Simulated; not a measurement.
# SmAg, a composed functional: a self-consistent calculation at fixed positions

Program: an electronic-structure code (development build), plane waves with its own PAW datasets. The cell is a crystal's, with a point defect. It was generated, and needn't be a real material.

## Input

Lengths are in Å, energies in eV and positions fractional. Keys for the starting density, mixing and convergence are left out.

```yaml
crystal:
  lattice:
    - [3.564874, -0.044006, 0.000405]
    - [-0.044006, 3.418853, -0.034343]
    - [0.000405, -0.034343, 3.606491]
  atoms:
    - { symbol: Sm, position: [0.976549, 0.981994, 0.957502] }
    - { symbol: Ag, position: [0.526162, 0.399018, 0.540915] }
kpoints:
  mp_grid: { grid: [5, 5, 5], shift: [0.0, 0.0, 0.0] }
magnetization:
  spin_polarized: false
scf:
  occupations: { method: fermi_dirac, width: 0.0136 }
  lower_state_search: standard
hamiltonian:
  pseudopotentials: { kind: paw }
  xc: { exchange: r2scan, correlation: pbe }
basis:
  ecutwfc: 500
```

## Result

- Free energy: -15855.4308 eV per cell, -7927.7154 eV per atom (its zero depends on the PAW datasets)
- Energy extrapolated to zero smearing: -15855.4304 eV per cell
- Valence electrons: 35
- k-points at the start of the run: 63
- Spin: not polarised

Electrons near each atom are the smooth valence density's integral over a sphere (radii in Å: Sm 1.40, Ag 1.40). The spheres may overlap, only waves up to 11 Å⁻¹ are summed, and the values aren't ionic charges.

| Atom | Electrons |
|---|---|
| Sm 1 | 13.88 |
| Ag 2 | 18.31 |

Long-wave Fourier components of the smooth valence density, as its integral over the cell times exp(-iG·r), in electrons:

| h k l | d, Å | Re | Im |
|---|---|---|---|
| 0 0 1 | 3.606 | -3.95 | 6.31 |
| 1 0 0 | 3.564 | -3.98 | 3.80 |
| 0 1 0 | 3.418 | -1.43 | -7.09 |
| 1 0 -1 | 2.535 | 18.1 | 0.15 |
| 1 0 1 | 2.535 | 16.6 | -1.58 |
| 0 1 -1 | 2.505 | 13.8 | 7.33 |
| 1 -1 0 | 2.498 | 14.6 | -7.50 |
| 0 1 1 | 2.457 | 16.4 | 6.50 |
| 1 1 0 | 2.436 | 16.1 | 6.54 |
| 1 -1 1 | 2.067 | 1.06 | 9.17 |
| 1 -1 -1 | 2.040 | -2.03 | 3.14 |
| 1 1 -1 | 2.032 | -0.95 | -5.66 |
| 1 1 1 | 2.006 | -3.60 | 0.88 |
| 0 0 2 | 1.803 | 9.76 | -1.43 |

This state isn't known to be the ground state.
